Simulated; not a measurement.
# PrS2Rb, r2SCAN +U: a self-consistent calculation at fixed positions

Program: an electronic-structure code (development build), plane waves with its own PAW datasets. The cell is strained, with displaced atoms. It was generated, and needn't be a real material.

## Input

Lengths are in Å, energies in eV and positions fractional. Keys for the starting density, mixing and convergence are left out.

```yaml
crystal:
  lattice:
    - [4.332168, 0.105439, 0.131414]
    - [-2.074771, 3.604711, 0.030055]
    - [-1.898025, 1.366366, 7.754896]
  atoms:
    - { symbol: Pr, position: [0.469064, 0.476744, 0.500742] }
    - { symbol: S, position: [0.21698, 0.770531, 0.735141] }
    - { symbol: S, position: [0.752204, 0.241078, 0.306274] }
    - { symbol: Rb, position: [0.001693, 0.025256, 0.968926] }
kpoints:
  mp_grid: { grid: [5, 5, 3], shift: [0.0, 0.5, 0.5] }
magnetization:
  spin_polarized: true
scf:
  occupations: { method: fermi_dirac, width: 0.0942 }
hamiltonian:
  pseudopotentials: { kind: paw }
  xc: r2scan
  hubbard:
    projectors: all-electron-ortho-atomic
    sites: [{ species: Pr, l: f, u: 4.1, j: 0.98 }]
basis:
  ecutwfc: 500
```

## Result

- Free energy: -12046.4782 eV per cell, -3011.6196 eV per atom (its zero depends on the PAW datasets)
- Energy extrapolated to zero smearing: -12046.4782 eV per cell
- Valence electrons: 34
- k-points at the start of the run: 38
- Spin: collinear
- Total spin moment of the cell: about 2.0 μB

Electrons near each atom are the smooth valence density's integral over a sphere (radii in Å: Pr 1.40, S 1.32, Rb 1.40). The spheres may overlap, only waves up to 11 Å⁻¹ are summed, and the values aren't ionic charges. The spin moments are the program's own, from other spheres that don't overlap.

| Atom | Electrons | Spin moment, μB |
|---|---|---|
| Pr 1 | 10.24 | 2.00 |
| S 2 | 5.36 | -0.03 |
| S 3 | 5.35 | -0.04 |
| Rb 4 | 7.51 | 0.00 |

Eigenvalues of the Hubbard occupation matrices (spin up; spin down):

- Pr 1 4f: 0.00 0.00 0.01 0.04 0.04 1.00 1.00; 0.00 0.00 0.00 0.01 0.01 0.02 0.02

Long-wave Fourier components of the smooth valence density, as the integral over the cell of the density times exp(-iG·r), in electrons:

| h k l | d, Å | Re | Im |
|---|---|---|---|
| 0 0 1 | 7.771 | -5.84 | 1.90 |
| 0 0 2 | 3.885 | 5.79 | 3.79 |
| 1 0 0 | 3.796 | -0.94 | -1.40 |
| 1 -1 -1 | 3.588 | -1.60 | -0.53 |
| 0 1 0 | 3.580 | -1.06 | -1.82 |
| 0 1 1 | 3.534 | 4.98 | 2.30 |
| 1 0 -1 | 3.532 | 4.91 | -1.22 |
| 1 -1 0 | 3.504 | 5.02 | 0.16 |
| 1 0 1 | 3.302 | 16.8 | 1.83 |
| 1 -1 -2 | 3.057 | 14.9 | 1.44 |
| 0 1 -1 | 3.027 | 14.7 | -0.10 |
| 0 1 2 | 2.946 | 0.33 | -0.40 |
| 1 -1 1 | 2.907 | 0.57 | 1.11 |
| 1 0 -2 | 2.839 | 0.06 | -1.94 |

This state isn't known to be the ground state. An open f shell has many self-consistent states, and a run often ends in a higher one.
